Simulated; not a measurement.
# Cl6Nb2, a composed functional: a self-consistent calculation at fixed positions

Program: an electronic-structure code (development build), plane waves with its own PAW datasets. The cell is a known structure type with other elements put in, at an estimated volume. It was generated, and needn't be a real material.

## Input

Lengths are in Å, energies in eV and positions fractional. Keys for the starting density, mixing and convergence are left out.

```yaml
crystal:
  lattice:
    - [6.26170469, 0.0, 0.0]
    - [-3.13085285, 5.42280133, 0.0]
    - [-3.13085285, 1.80760078, 5.96997006]
  atoms:
    - { symbol: Cl, position: [0.7233, 0.9217, 0.2355] }
    - { symbol: Cl, position: [0.0783, 0.5661, 0.2355] }
    - { symbol: Cl, position: [0.4339, 0.2767, 0.2355] }
    - { symbol: Cl, position: [0.2767, 0.0783, 0.7645] }
    - { symbol: Cl, position: [0.9217, 0.4339, 0.7645] }
    - { symbol: Cl, position: [0.5661, 0.7233, 0.7645] }
    - { symbol: Nb, position: [0.33339, 0.66661, 0.00017] }
    - { symbol: Nb, position: [0.66661, 0.33339, 0.99983] }
kpoints:
  mp_grid: { grid: [4, 4, 3], shift: [0.5, 0.5, 0.5] }
magnetization:
  spin_polarized: false
scf:
  occupations: { method: gaussian, width: 0.0116 }
  lower_state_search: "off"
hamiltonian:
  pseudopotentials: { kind: paw }
  xc: { exchange: { slater: 0.68, rpbe: 0.32 }, correlation: lda }
basis:
  ecutwfc: 420
```

## Result

- Free energy: -15372.1561 eV per cell, -1921.5195 eV per atom (its zero depends on the PAW datasets)
- Energy extrapolated to zero smearing: -15372.1556 eV per cell
- Valence electrons: 68
- k-points at the start of the run: 24
- Spin: not polarised

Electrons near each atom are the smooth valence density's integral over a sphere (radii in Å: Cl 1.28, Nb 1.40). The spheres may overlap, only waves up to 11 Å⁻¹ are summed, and the values aren't ionic charges.

| Atom | Electrons |
|---|---|
| Cl 1 | 6.27 |
| Cl 2 | 6.27 |
| Cl 3 | 6.27 |
| Cl 4 | 6.27 |
| Cl 5 | 6.27 |
| Cl 6 | 6.27 |
| Nb 7 | 11.32 |
| Nb 8 | 11.32 |

Long-wave Fourier components of the smooth valence density, as the integral over the cell of the density times exp(-iG·r), in electrons:

| h k l | d, Å | Re | Im |
|---|---|---|---|
| 0 0 1 | 5.970 | 24.4 | 0.00 |
| 1 -1 -1 | 5.190 | -12.2 | 0.00 |
| 0 1 0 | 5.190 | -12.2 | 0.00 |
| 1 0 0 | 5.190 | -12.2 | 0.00 |
| 0 1 1 | 4.639 | -10.8 | 0.00 |
| 1 -1 0 | 4.639 | -10.8 | 0.00 |
| 1 0 -1 | 4.639 | -10.8 | 0.00 |
| 0 1 -1 | 3.453 | -6.94 | 0.00 |
| 1 0 1 | 3.453 | -6.94 | 0.00 |
| 1 -1 -2 | 3.453 | -6.94 | 0.00 |
| 1 1 0 | 3.131 | 3.27 | 0.00 |
| 1 -2 -1 | 3.131 | 3.27 | 0.00 |
| 2 -1 -1 | 3.131 | 3.27 | 0.00 |
| 0 1 2 | 2.989 | -5.40 | 0.00 |

This state isn't known to be the ground state.
